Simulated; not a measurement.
# YSi2Pt2, PBE: a self-consistent calculation at fixed positions

Program: an electronic-structure code (development build), plane waves with its own PAW datasets. The cell is strained, with displaced atoms. It was generated, and needn't be a real material.

## Input

Lengths are in Å, energies in eV and positions fractional. Keys for the starting density, mixing and convergence are left out.

```yaml
crystal:
  lattice:
    - [-0.022554, 4.007146, 0.026987]
    - [3.966902, -0.022554, -0.026273]
    - [2.003159, 1.960469, -4.8551]
  atoms:
    - { symbol: "Y", position: [0.016137, 0.062566, 0.988453] }
    - { symbol: Si, position: [0.364116, 0.42129, 0.227735] }
    - { symbol: Si, position: [0.610748, 0.598346, 0.74483] }
    - { symbol: Pt, position: [0.779857, 0.324777, 0.503894] }
    - { symbol: Pt, position: [0.176922, 0.683897, 0.554446] }
kpoints:
  mp_grid: { grid: [5, 5, 4], shift: [0.5, 0.5, 0.0] }
magnetization:
  spin_polarized: false
scf:
  occupations: { method: fermi_dirac }
  lower_state_search: "off"
hamiltonian:
  pseudopotentials: { kind: paw }
  xc: pbe
basis:
  ecutwfc: 420
```

## Result

- Free energy: -30166.3918 eV per cell, -6033.2784 eV per atom (its zero depends on the PAW datasets)
- Energy extrapolated to zero smearing: -30166.3598 eV per cell
- Valence electrons: 55
- k-points at the start of the run: 51
- Spin: not polarised

Electrons near each atom are the smooth valence density's integral over a sphere (radii in Å: Y 1.40, Si 1.40, Pt 1.40). The spheres may overlap, only waves up to 11 Å⁻¹ are summed, and the values aren't ionic charges.

| Atom | Electrons |
|---|---|
| Y 1 | 9.10 |
| Si 2 | 4.05 |
| Si 3 | 5.41 |
| Pt 4 | 17.93 |
| Pt 5 | 17.90 |

Long-wave Fourier components of the smooth valence density, as its integral over the cell times exp(-iG·r), in electrons:

| h k l | d, Å | Re | Im |
|---|---|---|---|
| 0 0 1 | 4.855 | -20.2 | 5.94 |
| 1 0 0 | 3.721 | 12.1 | 0.23 |
| 0 1 1 | 3.689 | 11.2 | -3.65 |
| 1 0 1 | 3.687 | -0.25 | -0.43 |
| 0 1 0 | 3.655 | -7.92 | -2.03 |
| 1 -1 0 | 2.835 | -13.7 | -1.70 |
| 1 1 1 | 2.803 | -10.5 | -0.48 |
| 1 0 -1 | 2.534 | -3.07 | -3.44 |
| 0 1 2 | 2.524 | 2.92 | -0.02 |
| 1 0 2 | 2.502 | 4.88 | 0.34 |
| 0 1 -1 | 2.492 | 14.1 | -0.29 |
| 1 -1 -1 | 2.468 | 20.2 | 6.86 |
| 1 -1 1 | 2.429 | 20.4 | 1.16 |
| 1 1 0 | 2.428 | 15.9 | -0.56 |

This state isn't known to be the ground state.
